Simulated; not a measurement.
# Mn8Ge8Y8, r2SCAN: a self-consistent calculation at fixed positions

Program: an electronic-structure code (development build), plane waves with its own PAW datasets. The cell is a slab in vacuum. It was generated, and needn't be a real material.

## Input

Lengths are in Å, energies in eV and positions fractional. Keys for the starting density, mixing and convergence are left out.

```yaml
crystal:
  lattice:
    - [4.100489, 0.0, 0.0]
    - [0.109568, -7.138271, 0.0]
    - [0.0, 0.0, 33.14402661]
  atoms:
    - { symbol: Mn, position: [0.229961, 0.136944, 0.25645647] }
    - { symbol: Mn, position: [0.185754, 0.118492, 0.51615341] }
    - { symbol: Mn, position: [0.633351, 0.300131, 0.39086869] }
    - { symbol: Mn, position: [0.677147, 0.3161, 0.64237951] }
    - { symbol: Mn, position: [0.185734, 0.655854, 0.36739052] }
    - { symbol: Mn, position: [0.151605, 0.608019, 0.61720141] }
    - { symbol: Mn, position: [0.691447, 0.81274, 0.48717523] }
    - { symbol: Mn, position: [0.584442, 0.794161, 0.74354353] }
    - { symbol: Ge, position: [0.234916, 0.230458, 0.33992503] }
    - { symbol: Ge, position: [0.182931, 0.216701, 0.59342731] }
    - { symbol: Ge, position: [0.706588, 0.246378, 0.47348765] }
    - { symbol: Ge, position: [0.596969, 0.169129, 0.72668739] }
    - { symbol: Ge, position: [0.240553, 0.764733, 0.2812564] }
    - { symbol: Ge, position: [0.111454, 0.764735, 0.54617724] }
    - { symbol: Ge, position: [0.657876, 0.692623, 0.40734299] }
    - { symbol: Ge, position: [0.689761, 0.640544, 0.66305922] }
    - { symbol: "Y", position: [0.216067, 0.002614, 0.43094012] }
    - { symbol: "Y", position: [0.103125, 0.942566, 0.68017163] }
    - { symbol: "Y", position: [0.722282, 0.461005, 0.29026348] }
    - { symbol: "Y", position: [0.643033, 0.486686, 0.54826415] }
    - { symbol: "Y", position: [0.235985, 0.512518, 0.45886308] }
    - { symbol: "Y", position: [0.065608, 0.475722, 0.71664126] }
    - { symbol: "Y", position: [0.741854, 0.958238, 0.32320767] }
    - { symbol: "Y", position: [0.673708, 0.925277, 0.58773418] }
kpoints:
  mp_grid: { grid: [5, 3, 1], shift: [0.5, 0.0, 0.0] }
magnetization:
  spin_polarized: false
scf:
  occupations: { method: fermi_dirac }
  lower_state_search: "off"
hamiltonian:
  pseudopotentials: { kind: paw }
  xc: r2scan
efield:
  axis: 3
  dipole_correction: true
  amplitude: 0.254
basis:
  ecutwfc: 500
```

## Result

- Free energy: -96521.8118 eV per cell, -4021.7422 eV per atom (its zero depends on the PAW datasets)
- Energy extrapolated to zero smearing: -96521.2201 eV per cell
- Valence electrons: 320
- k-points at the start of the run: 8
- Spin: not polarised

Electrons near each atom are the smooth valence density's integral over a sphere (radii in Å: Mn 1.40, Ge 1.40, Y 1.40). The spheres may overlap, only waves up to 11 Å⁻¹ are summed, and the values aren't ionic charges.

| Atom | Electrons |
|---|---|
| Mn 1 | 13.93 |
| Mn 2 | 14.23 |
| Mn 3 | 14.18 |
| Mn 4 | 14.21 |
| Mn 5 | 14.26 |
| Mn 6 | 14.35 |
| Mn 7 | 14.21 |
| Mn 8 | 14.00 |
| Ge 9 | 13.03 |
| Ge 10 | 12.98 |
| Ge 11 | 13.09 |
| Ge 12 | 12.83 |
| Ge 13 | 12.96 |
| Ge 14 | 13.25 |
| Ge 15 | 13.14 |
| Ge 16 | 13.26 |
| Y 17 | 8.84 |
| Y 18 | 8.80 |
| Y 19 | 8.73 |
| Y 20 | 8.87 |
| Y 21 | 8.93 |
| Y 22 | 8.85 |
| Y 23 | 8.84 |
| Y 24 | 8.97 |

Long-wave Fourier components of the smooth valence density, as the integral over the cell of the density times exp(-iG·r), in electrons:

| h k l | d, Å | Re | Im |
|---|---|---|---|
| 0 0 1 | 33.144 | -198 | 5.20 |
| 0 0 2 | 16.572 | -6.03 | -3.23 |
| 0 0 3 | 11.048 | 57.9 | -0.69 |
| 0 0 4 | 8.286 | 10.6 | -0.01 |
| 0 1 0 | 7.138 | -0.98 | 4.86 |
| 0 1 1 | 6.978 | -3.41 | -10.2 |
| 0 1 -1 | 6.978 | 13.9 | 4.20 |
| 0 0 5 | 6.629 | -28.7 | 0.98 |
| 0 1 2 | 6.556 | -1.01 | 4.11 |
| 0 1 -2 | 6.556 | -2.48 | -3.69 |
| 0 1 3 | 5.996 | -15.4 | 5.02 |
| 0 1 -3 | 5.996 | -27.3 | -5.91 |
| 0 0 6 | 5.524 | -14.7 | 2.60 |
| 0 1 4 | 5.408 | 38.9 | -8.76 |

This state isn't known to be the ground state. Spin polarisation was switched off, and a magnetic state may lie much lower.
